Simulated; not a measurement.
# Ca2S2O8, r2SCAN: a self-consistent calculation at fixed positions

Program: an electronic-structure code (development build), plane waves with its own PAW datasets. The cell matches entry 9017207 of the Crystallography Open Database, at 1.033 times its volume per atom.

## Input

Lengths are in Å, energies in eV and positions fractional. Keys for the starting density, mixing and convergence are left out.

```yaml
crystal:
  lattice:
    - [-3.53391732, 0.0, 3.15383926]
    - [0.0, -7.07491056, 0.0]
    - [3.53391732, 0.0, 3.15383926]
  atoms:
    - { symbol: Ca, position: [0.3477, 0.75, 0.3477] }
    - { symbol: Ca, position: [0.6523, 0.25, 0.6523] }
    - { symbol: S, position: [0.1556, 0.25, 0.1556] }
    - { symbol: S, position: [0.8444, 0.75, 0.8444] }
    - { symbol: O, position: [0.846, 0.25, 0.1856] }
    - { symbol: O, position: [0.1856, 0.25, 0.846] }
    - { symbol: O, position: [0.8144, 0.75, 0.154] }
    - { symbol: O, position: [0.154, 0.75, 0.8144] }
    - { symbol: O, position: [0.2974, 0.4183, 0.2974] }
    - { symbol: O, position: [0.2974, 0.0817, 0.2974] }
    - { symbol: O, position: [0.7026, 0.5817, 0.7026] }
    - { symbol: O, position: [0.7026, 0.9183, 0.7026] }
kpoints:
  mp_grid: { grid: [4, 3, 4], shift: [0.5, 0.5, 0.5] }
magnetization:
  spin_polarized: false
scf:
  occupations: { method: fermi_dirac, width: 0.0243 }
  lower_state_search: "off"
hamiltonian:
  pseudopotentials: { kind: paw }
  xc: r2scan
basis:
  ecutwfc: 500
```

## Result

- Free energy: -10011.4907 eV per cell, -834.2909 eV per atom (its zero depends on the PAW datasets)
- Energy extrapolated to zero smearing: -10011.4907 eV per cell
- Valence electrons: 80
- k-points at the start of the run: 12
- Spin: not polarised

Electrons near each atom are the smooth valence density's integral over a sphere (radii in Å: Ca 1.40, S 1.32, O 0.95). The spheres may overlap, only waves up to 11 Å⁻¹ are summed, and the values aren't ionic charges.

| Atom | Electrons |
|---|---|
| Ca 1 | 8.38 |
| Ca 2 | 8.38 |
| S 3 | 9.96 |
| S 4 | 9.96 |
| O 5 | 5.96 |
| O 6 | 5.96 |
| O 7 | 5.96 |
| O 8 | 5.96 |
| O 9 | 5.98 |
| O 10 | 5.98 |
| O 11 | 5.98 |
| O 12 | 5.98 |

Long-wave Fourier components of the smooth valence density, as its integral over the cell times exp(-iG·r), in electrons:

| h k l | d, Å | Re | Im |
|---|---|---|---|
| 0 0 1 | 4.706 | -0.21 | 0.00 |
| 1 0 0 | 4.706 | -0.21 | 0.00 |
| 0 1 1 | 3.918 | -4.94 | 0.00 |
| 0 1 -1 | 3.918 | 4.94 | 0.00 |
| 1 1 0 | 3.918 | -4.94 | 0.00 |
| 1 -1 0 | 3.918 | 4.94 | 0.00 |
| 0 2 0 | 3.538 | -27.6 | 0.00 |
| 1 0 -1 | 3.534 | 27.4 | 0.00 |
| 1 0 1 | 3.154 | -2.81 | 0.00 |
| 1 1 1 | 2.881 | -12.6 | 0.00 |
| 1 -1 1 | 2.881 | 12.6 | 0.00 |
| 0 2 1 | 2.828 | -7.02 | 0.00 |
| 0 2 -1 | 2.828 | -7.02 | 0.00 |
| 1 2 0 | 2.828 | -7.02 | 0.00 |

This state isn't known to be the ground state.
